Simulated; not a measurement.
# BaMg2Li2Pb2, r2SCAN: a self-consistent calculation at fixed positions

Program: an electronic-structure code (development build), plane waves with its own PAW datasets. The cell is a known structure type with other elements put in, then strained and with its atoms displaced. It was generated, and needn't be a real material.

## Input

Lengths are in Å, energies in eV and positions fractional. Keys for the starting density, mixing and convergence are left out.

```yaml
crystal:
  lattice:
    - [4.939697, 0.002921, -0.003012]
    - [-2.467319, 4.28806, -0.007993]
    - [-0.007383, -2.880421, 9.385399]
  atoms:
    - { symbol: Ba, position: [0.008199, 0.000368, 0.997158] }
    - { symbol: Mg, position: [0.867133, 0.728472, 0.595779] }
    - { symbol: Mg, position: [0.126554, 0.261111, 0.405522] }
    - { symbol: Li, position: [0.418547, 0.854299, 0.289076] }
    - { symbol: Li, position: [0.572804, 0.148669, 0.709486] }
    - { symbol: Pb, position: [0.743977, 0.50318, 0.262803] }
    - { symbol: Pb, position: [0.237943, 0.485019, 0.729196] }
kpoints:
  mp_grid: { grid: [4, 5, 2], shift: [0.5, 0.5, 0.0] }
magnetization:
  spin_polarized: false
scf:
  occupations: { method: fermi_dirac }
  lower_state_search: "off"
hamiltonian:
  pseudopotentials: { kind: paw }
  xc: r2scan
basis:
  ecutwfc: 500
```

## Result

- Free energy: -34072.6586 eV per cell, -4867.5227 eV per atom (its zero depends on the PAW datasets)
- Energy extrapolated to zero smearing: -34072.6465 eV per cell
- Valence electrons: 64
- k-points at the start of the run: 20
- Spin: not polarised

Electrons near each atom are the smooth valence density's integral over a sphere (radii in Å: Ba 1.40, Mg 1.40, Li 1.40, Pb 1.40). The spheres may overlap, only waves up to 11 Å⁻¹ are summed, and the values aren't ionic charges.

| Atom | Electrons |
|---|---|
| Ba 1 | 7.32 |
| Mg 2 | 8.79 |
| Mg 3 | 8.78 |
| Li 4 | 2.61 |
| Li 5 | 2.62 |
| Pb 6 | 12.18 |
| Pb 7 | 12.19 |

Long-wave Fourier components of the smooth valence density, as its integral over the cell times exp(-iG·r), in electrons:

| h k l | d, Å | Re | Im |
|---|---|---|---|
| 0 0 1 | 9.379 | -11.1 | 0.13 |
| 0 0 2 | 4.689 | -13.0 | -0.92 |
| 0 1 -1 | 4.243 | 12.9 | 0.35 |
| 1 0 0 | 4.232 | 13.1 | -0.15 |
| 1 -1 0 | 4.229 | 12.9 | -0.53 |
| 1 0 -1 | 4.101 | -14.1 | -0.99 |
| 0 1 0 | 4.098 | -13.5 | -0.82 |
| 1 -1 1 | 4.095 | -13.5 | -0.90 |
| 0 1 -2 | 3.670 | 7.29 | -1.01 |
| 1 -1 -1 | 3.654 | 6.98 | -0.30 |
| 1 0 1 | 3.653 | 6.65 | 1.06 |
| 1 0 -2 | 3.413 | 3.23 | -0.48 |
| 1 -1 2 | 3.408 | 2.46 | 0.40 |
| 0 1 1 | 3.404 | 2.27 | 0.01 |

This state isn't known to be the ground state.
